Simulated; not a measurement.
# Cl6Al2, PBE: a self-consistent calculation at fixed positions

Program: an electronic-structure code (development build), plane waves with its own PAW datasets. The cell is strained, with displaced atoms. It was generated, and needn't be a real material.

## Input

Lengths are in Å, energies in eV and positions fractional. Keys for the starting density, mixing and convergence are left out.

```yaml
crystal:
  lattice:
    - [2.956658, 5.127379, 0.001516]
    - [2.950856, -5.124026, -0.0039]
    - [1.925572, -0.001998, -5.80845]
  atoms:
    - { symbol: Cl, position: [0.40469, 0.005544, 0.237129] }
    - { symbol: Cl, position: [0.954902, 0.598751, 0.796433] }
    - { symbol: Cl, position: [0.542254, 0.918068, 0.872187] }
    - { symbol: Cl, position: [0.064013, 0.431904, 0.235255] }
    - { symbol: Cl, position: [0.222082, 0.250402, 0.781] }
    - { symbol: Cl, position: [0.760065, 0.754129, 0.234031] }
    - { symbol: Al, position: [0.173029, 0.804464, 0.039912] }
    - { symbol: Al, position: [0.829028, 0.146835, 0.984422] }
kpoints:
  mp_grid: { grid: [4, 4, 3], shift: [0.0, 0.5, 0.5] }
magnetization:
  spin_polarized: false
scf:
  occupations: { method: fermi_dirac }
  lower_state_search: "off"
hamiltonian:
  pseudopotentials: { kind: paw }
  xc: pbe
basis:
  ecutwfc: 420
```

## Result

- Free energy: -7559.8159 eV per cell, -944.9770 eV per atom (its zero depends on the PAW datasets)
- Energy extrapolated to zero smearing: -7559.8159 eV per cell
- Valence electrons: 48
- k-points at the start of the run: 24
- Spin: not polarised

Electrons near each atom are the smooth valence density's integral over a sphere (radii in Å: Cl 1.28, Al 1.40). The spheres may overlap, only waves up to 11 Å⁻¹ are summed, and the values aren't ionic charges.

| Atom | Electrons |
|---|---|
| Cl 1 | 6.47 |
| Cl 2 | 6.32 |
| Cl 3 | 6.69 |
| Cl 4 | 6.39 |
| Cl 5 | 6.28 |
| Cl 6 | 6.28 |
| Al 7 | 3.55 |
| Al 8 | 3.06 |

Long-wave Fourier components of the smooth valence density, as the integral over the cell of the density times exp(-iG·r), in electrons:

| h k l | d, Å | Re | Im |
|---|---|---|---|
| 0 0 1 | 5.808 | 11.9 | -2.28 |
| 1 -1 0 | 5.126 | -6.17 | 1.37 |
| 1 0 0 | 4.922 | 3.18 | -2.25 |
| 0 1 0 | 4.916 | 2.23 | 3.64 |
| 1 0 1 | 4.402 | 1.84 | 1.64 |
| 0 1 1 | 4.401 | 6.53 | 0.63 |
| 1 -1 -1 | 3.845 | -3.91 | -0.12 |
| 1 -1 1 | 3.841 | -2.87 | 3.34 |
| 1 0 -1 | 3.329 | -2.75 | -0.60 |
| 0 1 -1 | 3.326 | -0.69 | 2.70 |
| 2 -1 0 | 2.920 | 1.27 | 0.73 |
| 1 -2 0 | 2.916 | -3.69 | 1.63 |
| 1 1 1 | 2.909 | -5.53 | 0.47 |
| 0 0 2 | 2.904 | -15.0 | 4.41 |

This state isn't known to be the ground state.
